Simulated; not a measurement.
# NiSbDy, r2SCAN: a self-consistent calculation at fixed positions

Program: an electronic-structure code (development build), plane waves with its own PAW datasets. The cell is strained, with displaced atoms. It was generated, and needn't be a real material.

## Input

Lengths are in Å, energies in eV and positions fractional. Keys for the starting density, mixing and convergence are left out.

```yaml
crystal:
  lattice:
    - [-0.05253, 3.09472, 3.124687]
    - [3.112496, -0.118323, 3.19048]
    - [3.026945, 3.074962, -0.032772]
  atoms:
    - { symbol: Ni, position: [0.242277, 0.249384, 0.252799] }
    - { symbol: Sb, position: [0.006753, 0.001874, 0.992071] }
    - { symbol: Dy, position: [0.503194, 0.486722, 0.494404] }
kpoints:
  mp_grid: { grid: [5, 5, 5], shift: [0.5, 0.0, 0.5] }
magnetization:
  spin_polarized: false
scf:
  occupations: { method: methfessel_paxton, width: 0.149 }
hamiltonian:
  pseudopotentials: { kind: paw }
  xc: r2scan
basis:
  ecutwfc: 500
```

## Result

- Free energy: -22960.2315 eV per cell, -7653.4105 eV per atom (its zero depends on the PAW datasets)
- Energy extrapolated to zero smearing: -22960.2197 eV per cell
- Valence electrons: 53
- k-points at the start of the run: 63
- Spin: not polarised

Electrons near each atom are the smooth valence density's integral over a sphere (radii in Å: Ni 1.38, Sb 1.40, Dy 1.40). The spheres may overlap, only waves up to 11 Å⁻¹ are summed, and the values aren't ionic charges.

| Atom | Electrons |
|---|---|
| Ni 1 | 17.86 |
| Sb 2 | 13.32 |
| Dy 3 | 17.99 |

Long-wave Fourier components of the smooth valence density, as its integral over the cell times exp(-iG·r), in electrons:

| h k l | d, Å | Re | Im |
|---|---|---|---|
| 0 1 0 | 3.727 | -3.89 | -16.3 |
| 1 0 0 | 3.626 | -3.24 | -15.0 |
| 0 0 1 | 3.592 | -4.22 | -14.8 |
| 1 1 1 | 3.544 | -4.37 | 13.3 |
| 1 1 0 | 3.173 | 8.36 | -0.40 |
| 1 0 1 | 3.141 | 8.28 | -0.17 |
| 0 1 1 | 3.094 | 8.02 | 2.07 |
| 0 1 -1 | 2.267 | 28.2 | 0.31 |
| 1 -1 0 | 2.254 | 28.0 | -0.70 |
| 1 2 1 | 2.225 | 27.5 | 2.09 |
| 1 0 -1 | 2.204 | 27.4 | -0.37 |
| 2 1 1 | 2.198 | 27.3 | 1.39 |
| 1 1 2 | 2.157 | 26.8 | 1.73 |
| 1 2 0 | 1.937 | -3.18 | 8.55 |

This state isn't known to be the ground state.
